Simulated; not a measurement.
# Mn2Cs2C6N6, PBE: a self-consistent calculation at fixed positions

Program: an electronic-structure code (development build), plane waves with its own PAW datasets. The cell is a slab in vacuum. It was generated, and needn't be a real material.

## Input

Lengths are in Å, energies in eV and positions fractional. Keys for the starting density, mixing and convergence are left out.

```yaml
crystal:
  lattice:
    - [7.312057, 0.0, 0.0]
    - [0.164708, -7.511204, 0.0]
    - [0.0, 0.0, 20.52517552]
  atoms:
    - { symbol: Mn, position: [0.083496, 0.912268, 0.416122], spin: -2.0 }
    - { symbol: Mn, position: [0.581781, 0.414893, 0.41476258], spin: -2.0 }
    - { symbol: Cs, position: [0.562927, 0.926181, 0.5482139] }
    - { symbol: Cs, position: [0.071179, 0.414039, 0.54860011] }
    - { symbol: C, position: [0.403312, 0.233132, 0.41412557] }
    - { symbol: C, position: [0.405514, 0.591306, 0.41622893] }
    - { symbol: C, position: [0.770546, 0.591906, 0.41628125] }
    - { symbol: C, position: [0.767644, 0.231763, 0.41640819] }
    - { symbol: C, position: [0.065497, 0.912916, 0.58587443] }
    - { symbol: C, position: [0.572332, 0.413114, 0.51106113] }
    - { symbol: "N", position: [0.299113, 0.119824, 0.41650743] }
    - { symbol: "N", position: [0.287811, 0.700273, 0.4163528] }
    - { symbol: "N", position: [0.876992, 0.703557, 0.41524265] }
    - { symbol: "N", position: [0.884782, 0.121393, 0.41495338] }
    - { symbol: "N", position: [0.072574, 0.910766, 0.52688329] }
    - { symbol: "N", position: [0.561188, 0.422341, 0.5713209] }
kpoints:
  mp_grid: { grid: [3, 3, 1], shift: [0.0, 0.0, 0.0] }
magnetization:
  spin_polarized: true
scf:
  occupations: { method: fermi_dirac }
  lower_state_search: "off"
hamiltonian:
  pseudopotentials: { kind: paw }
  xc: pbe
efield:
  axis: 3
  dipole_correction: true
basis:
  ecutwfc: 420
```

## Result

- Free energy: -22947.5003 eV per cell, -1434.2188 eV per atom (its zero depends on the PAW datasets)
- Valence electrons: 102
- Spin: collinear
- Total spin moment of the cell: about -5.7 μB

Electrons near each atom are the smooth valence density's integral over a sphere (radii in Å: Mn 1.40, Cs 1.40, C 1.06, N 1.02). The spheres may overlap, only waves up to 11 Å⁻¹ are summed, and the values aren't ionic charges. The spin moments are the program's own, from other spheres that don't overlap.

| Atom | Electrons | Spin moment, μB |
|---|---|---|
| Mn 1 | 13.99 | -3.94 |
| Mn 2 | 15.82 | -0.76 |
| Cs 3 | 6.67 | 0.00 |
| Cs 4 | 6.66 | 0.00 |
| C 5 | 4.70 | 0.00 |
| C 6 | 4.69 | 0.00 |
| C 7 | 4.67 | 0.00 |
| C 8 | 4.60 | 0.00 |
| C 9 | 4.31 | -0.01 |
| C 10 | 4.33 | 0.01 |
| N 11 | 5.35 | -0.02 |
| N 12 | 5.32 | -0.01 |
| N 13 | 5.35 | -0.02 |
| N 14 | 5.32 | -0.01 |
| N 15 | 5.21 | -0.01 |
| N 16 | 5.10 | -0.01 |

Long-wave Fourier components of the smooth valence density, as its integral over the cell times exp(-iG·r), in electrons:

| h k l | d, Å | Re | Im |
|---|---|---|---|
| 0 0 1 | 20.525 | -89.8 | -22.6 |
| 0 0 2 | 10.263 | 57.3 | 37.0 |
| 0 1 0 | 7.511 | -1.38 | -0.76 |
| 1 0 0 | 7.310 | -1.13 | -0.15 |
| 0 1 1 | 7.054 | 0.66 | 1.82 |
| 0 1 -1 | 7.054 | 1.80 | -0.45 |
| 1 0 1 | 6.887 | 1.64 | 1.00 |
| 1 0 -1 | 6.887 | 0.48 | -0.68 |
| 0 0 3 | 6.842 | -15.8 | -38.3 |
| 0 1 2 | 6.061 | 0.03 | -2.22 |
| 0 1 -2 | 6.061 | -1.63 | 1.30 |
| 1 0 2 | 5.954 | -1.71 | -1.41 |
| 1 0 -2 | 5.954 | 0.08 | 1.06 |
| 1 1 0 | 5.297 | 33.2 | 1.59 |

This state isn't known to be the ground state.
